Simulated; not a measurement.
# AuClS3Cu3, LDA: a self-consistent calculation at fixed positions

Program: an electronic-structure code (development build), plane waves with its own PAW datasets. The cell is a known structure type with other elements put in, at an estimated volume. It was generated, and needn't be a real material.

## Input

Lengths are in Å, energies in eV and positions fractional. Keys for the starting density, mixing and convergence are left out.

```yaml
crystal:
  lattice:
    - [3.61485756, 2.08704082, 3.40516514]
    - [-3.61485756, 2.08704082, 3.40516514]
    - [0.0, -4.17408164, 3.40516514]
  atoms:
    - { symbol: Au, position: [0.25, 0.25, 0.25] }
    - { symbol: Cl, position: [0.5705, 0.5705, 0.5705] }
    - { symbol: S, position: [0.97437, 0.46562, 0.97437] }
    - { symbol: S, position: [0.97437, 0.97437, 0.46562] }
    - { symbol: S, position: [0.46562, 0.97437, 0.97437] }
    - { symbol: Cu, position: [0.76984, 0.19811, 0.76984] }
    - { symbol: Cu, position: [0.76984, 0.76984, 0.19811] }
    - { symbol: Cu, position: [0.19811, 0.76984, 0.76984] }
kpoints:
  mp_grid: { grid: [4, 4, 4], shift: [0.0, 0.0, 0.0] }
magnetization:
  spin_polarized: false
scf:
  occupations: { method: fermi_dirac }
  lower_state_search: "off"
hamiltonian:
  pseudopotentials: { kind: paw }
  xc: lda
basis:
  ecutwfc: 420
```

## Result

- Free energy: -36185.0850 eV per cell, -4523.1356 eV per atom (its zero depends on the PAW datasets)
- Energy extrapolated to zero smearing: -36184.9951 eV per cell
- Valence electrons: 101
- k-points at the start of the run: 13
- Spin: not polarised

Electrons near each atom are the smooth valence density's integral over a sphere (radii in Å: Au 1.40, Cl 1.28, S 1.32, Cu 1.40). The spheres may overlap, only waves up to 11 Å⁻¹ are summed, and the values aren't ionic charges.

| Atom | Electrons |
|---|---|
| Au 1 | 17.91 |
| Cl 2 | 6.22 |
| S 3 | 5.40 |
| S 4 | 5.40 |
| S 5 | 5.40 |
| Cu 6 | 18.67 |
| Cu 7 | 18.67 |
| Cu 8 | 18.67 |

Long-wave Fourier components of the smooth valence density, as its integral over the cell times exp(-iG·r), in electrons:

| h k l | d, Å | Re | Im |
|---|---|---|---|
| 0 0 1 | 5.338 | 9.32 | 4.75 |
| 1 0 0 | 5.338 | 9.32 | 4.75 |
| 0 1 0 | 5.338 | 9.32 | 4.75 |
| 0 1 1 | 3.958 | 1.43 | 5.24 |
| 1 0 1 | 3.958 | 1.43 | 5.24 |
| 1 1 0 | 3.958 | 1.43 | 5.24 |
| 1 -1 0 | 3.615 | 1.84 | 0.00 |
| 0 1 -1 | 3.615 | 1.84 | 0.00 |
| 1 0 -1 | 3.615 | 1.84 | 0.00 |
| 1 1 1 | 3.405 | -12.6 | 57.8 |
| 1 1 -1 | 2.993 | -9.21 | -51.1 |
| 1 -1 1 | 2.993 | -9.21 | -51.1 |
| 1 -1 -1 | 2.993 | -9.21 | 51.1 |
| 0 0 2 | 2.669 | -40.3 | -1.72 |

This state isn't known to be the ground state.
